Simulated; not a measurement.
# NNd, a composed functional: a self-consistent calculation at fixed positions

Program: an electronic-structure code (development build), plane waves with its own PAW datasets. The cell is a known structure type with other elements put in, at an estimated volume. It was generated, and needn't be a real material.

## Input

Lengths are in Å, energies in eV and positions fractional. Keys for the starting density, mixing and convergence are left out.

```yaml
crystal:
  lattice:
    - [0.0, 2.58976, 2.58976]
    - [2.58976, 0.0, 2.58976]
    - [2.58976, 2.58976, 0.0]
  atoms:
    - { symbol: "N", position: [0.0, 0.0, 0.0] }
    - { symbol: Nd, position: [0.5, 0.5, 0.5], spin: 3.0 }
kpoints:
  mp_grid: { grid: [6, 6, 6], shift: [0, 0, 0] }
magnetization:
  spin_polarized: true
scf:
  occupations: { method: fermi_dirac }
hamiltonian:
  pseudopotentials: { kind: paw }
  xc:
    exchange: pbe
    correlation: pbe
    exx: { coeff: 0.458, omega: 0.118 }
basis:
  ecutwfc: 420
```

## Result

- Free energy: -7723.6676 eV per cell, -3861.8338 eV per atom (its zero depends on the PAW datasets)
- Energy extrapolated to zero smearing: -7723.6676 eV per cell
- Valence electrons: 19
- k-points at the start of the run: 16
- Spin: collinear
- Total spin moment of the cell: about 3.0 μB

Electrons near each atom are the smooth valence density's integral over a sphere (radii in Å: N 1.02, Nd 1.40). The spheres may overlap, only waves up to 11 Å⁻¹ are summed, and the values aren't ionic charges. The spin moments are the program's own, from other spheres that don't overlap.

| Atom | Electrons | Spin moment, μB |
|---|---|---|
| N 1 | 4.81 | -0.08 |
| Nd 2 | 11.42 | 2.96 |

Long-wave Fourier components of the smooth valence density, as its integral over the cell times exp(-iG·r), in electrons:

| h k l | d, Å | Re | Im |
|---|---|---|---|
| 0 1 0 | 2.990 | -2.93 | 0.00 |
| 1 0 0 | 2.990 | -2.93 | 0.00 |
| 0 0 1 | 2.990 | -2.93 | 0.00 |
| 1 1 1 | 2.990 | -2.93 | 0.00 |
| 0 1 1 | 2.590 | 8.41 | 0.00 |
| 1 0 1 | 2.590 | 8.41 | 0.00 |
| 1 1 0 | 2.590 | 8.41 | 0.00 |
| 1 -1 0 | 1.831 | 4.05 | 0.00 |
| 0 1 -1 | 1.831 | 4.05 | 0.00 |
| 1 0 -1 | 1.831 | 4.05 | 0.00 |
| 1 2 1 | 1.831 | 4.05 | 0.00 |
| 2 1 1 | 1.831 | 4.05 | 0.00 |
| 1 1 2 | 1.831 | 4.05 | 0.00 |
| 0 2 1 | 1.562 | -0.26 | 0.00 |

This state isn't known to be the ground state. An open f shell has many self-consistent states, and a run often ends in a higher one.
